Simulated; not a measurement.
# PtAs2K4, a composed functional: a self-consistent calculation at fixed positions

Program: an electronic-structure code (development build), plane waves with its own PAW datasets. The cell is a known structure type with other elements put in, at an estimated volume. It was generated, and needn't be a real material.

## Input

Lengths are in Å, energies in eV and positions fractional. Keys for the starting density, mixing and convergence are left out.

```yaml
crystal:
  lattice:
    - [2.816345, 4.878049, 0.0]
    - [-2.816345, 4.878049, 0.0]
    - [-2.816345, 1.626013, 9.023251]
  atoms:
    - { symbol: Pt, position: [0.0, 0.0, 0.0] }
    - { symbol: As, position: [0.08893, 0.82214, 0.26679] }
    - { symbol: As, position: [0.91107, 0.17786, 0.73321] }
    - { symbol: K, position: [0.3879, 0.2242, 0.1637] }
    - { symbol: K, position: [0.6121, 0.7758, 0.8363] }
    - { symbol: K, position: [0.20832, 0.58336, 0.62496] }
    - { symbol: K, position: [0.79168, 0.41664, 0.37504] }
kpoints:
  mp_grid: { grid: [4, 4, 2], shift: [0.0, 0.0, 0.5] }
magnetization:
  spin_polarized: false
scf:
  occupations: { method: fermi_dirac }
  lower_state_search: "off"
hamiltonian:
  pseudopotentials: { kind: paw }
  xc: { exchange: r2scan, correlation: pbesol }
basis:
  ecutwfc: 500
```

## Result

- Free energy: -28477.4198 eV per cell, -4068.2028 eV per atom (its zero depends on the PAW datasets)
- Energy extrapolated to zero smearing: -28477.3215 eV per cell
- Valence electrons: 84
- k-points at the start of the run: 10
- Spin: not polarised

Electrons near each atom are the smooth valence density's integral over a sphere (radii in Å: Pt 1.40, As 1.40, K 1.40). The spheres may overlap, only waves up to 11 Å⁻¹ are summed, and the values aren't ionic charges.

| Atom | Electrons |
|---|---|
| Pt 1 | 16.93 |
| As 2 | 14.10 |
| As 3 | 14.10 |
| K 4 | 7.84 |
| K 5 | 7.84 |
| K 6 | 7.85 |
| K 7 | 7.85 |

Long-wave Fourier components of the smooth valence density, as its integral over the cell times exp(-iG·r), in electrons:

| h k l | d, Å | Re | Im |
|---|---|---|---|
| 0 0 1 | 9.023 | 10.9 | 0.00 |
| 0 1 1 | 4.801 | 29.6 | 0.00 |
| 1 0 0 | 4.801 | 29.6 | 0.00 |
| 1 1 0 | 4.801 | 29.6 | 0.00 |
| 0 1 0 | 4.589 | 16.0 | 0.00 |
| 1 0 -1 | 4.589 | 16.0 | 0.00 |
| 1 1 1 | 4.589 | 16.0 | 0.00 |
| 0 0 2 | 4.512 | -16.3 | 0.00 |
| 0 1 2 | 3.957 | -6.89 | 0.00 |
| 1 0 1 | 3.957 | -6.88 | 0.00 |
| 1 1 -1 | 3.957 | -6.88 | 0.00 |
| 0 1 -1 | 3.624 | 13.5 | 0.00 |
| 1 0 -2 | 3.624 | 13.5 | 0.00 |
| 1 1 2 | 3.624 | 13.5 | 0.00 |

This state isn't known to be the ground state.
